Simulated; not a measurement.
# K3NaO10, r2SCAN: a self-consistent calculation at fixed positions

Program: an electronic-structure code (development build), plane waves with its own PAW datasets. The cell is a known structure type with other elements put in, then strained and with its atoms displaced. It was generated, and needn't be a real material.

## Input

Lengths are in Å, energies in eV and positions fractional. Keys for the starting density, mixing and convergence are left out.

```yaml
crystal:
  lattice:
    - [2.646861, 4.568136, -0.001974]
    - [-2.628521, 4.557548, -0.01127]
    - [0.011962, -0.00984, 6.790232]
  atoms:
    - { symbol: K, position: [0.025142, 0.995416, 0.000339] }
    - { symbol: Na, position: [0.953027, 0.035552, 0.498564] }
    - { symbol: K, position: [0.628382, 0.699443, 0.715223] }
    - { symbol: K, position: [0.352112, 0.337738, 0.293805] }
    - { symbol: O, position: [0.649401, 0.669575, 0.2127] }
    - { symbol: O, position: [0.338334, 0.332687, 0.777129] }
    - { symbol: O, position: [0.667836, 0.663629, 0.038497] }
    - { symbol: O, position: [0.321632, 0.322798, 0.963101] }
    - { symbol: O, position: [0.801509, 0.355386, 0.293003] }
    - { symbol: O, position: [0.801234, 0.807423, 0.303283] }
    - { symbol: O, position: [0.384057, 0.810117, 0.285152] }
    - { symbol: O, position: [0.21035, 0.604793, 0.711177] }
    - { symbol: O, position: [0.619283, 0.184595, 0.68508] }
    - { symbol: O, position: [0.152838, 0.225015, 0.69712] }
kpoints:
  mp_grid: { grid: [4, 4, 3], shift: [0.5, 0.5, 0.5] }
magnetization:
  spin_polarized: false
scf:
  occupations: { method: fermi_dirac }
  lower_state_search: "off"
hamiltonian:
  pseudopotentials: { kind: paw }
  xc: r2scan
basis:
  ecutwfc: 500
```

## Result

- Free energy: -11775.6595 eV per cell, -841.1185 eV per atom (its zero depends on the PAW datasets)
- Energy extrapolated to zero smearing: -11775.6595 eV per cell
- Valence electrons: 96
- k-points at the start of the run: 24
- Spin: not polarised

Electrons near each atom are the smooth valence density's integral over a sphere (radii in Å: K 1.40, Na 1.40, O 0.95). The spheres may overlap, only waves up to 11 Å⁻¹ are summed, and the values aren't ionic charges.

| Atom | Electrons |
|---|---|
| K 1 | 7.93 |
| Na 2 | 8.76 |
| K 3 | 8.02 |
| K 4 | 8.02 |
| O 5 | 6.62 |
| O 6 | 6.46 |
| O 7 | 6.27 |
| O 8 | 6.02 |
| O 9 | 5.64 |
| O 10 | 5.70 |
| O 11 | 5.95 |
| O 12 | 5.93 |
| O 13 | 5.74 |
| O 14 | 5.70 |

Long-wave Fourier components of the smooth valence density, as its integral over the cell times exp(-iG·r), in electrons:

| h k l | d, Å | Re | Im |
|---|---|---|---|
| 0 0 1 | 6.790 | -1.23 | -0.29 |
| 1 0 0 | 4.575 | -5.14 | 0.94 |
| 1 1 0 | 4.563 | -0.90 | -0.46 |
| 0 1 0 | 4.559 | -1.99 | -2.23 |
| 1 0 1 | 3.797 | 7.16 | -2.82 |
| 0 1 -1 | 3.793 | -15.2 | 3.75 |
| 1 1 -1 | 3.792 | 4.19 | -1.34 |
| 1 0 -1 | 3.791 | -15.8 | -4.43 |
| 1 1 1 | 3.782 | -15.7 | -4.77 |
| 0 1 1 | 3.777 | 4.50 | 2.58 |
| 0 0 2 | 3.395 | -19.7 | -1.06 |
| 0 1 -2 | 2.729 | 11.5 | -2.07 |
| 1 0 2 | 2.728 | 19.7 | 2.64 |
| 1 1 -2 | 2.728 | 17.2 | 0.35 |

This state isn't known to be the ground state.
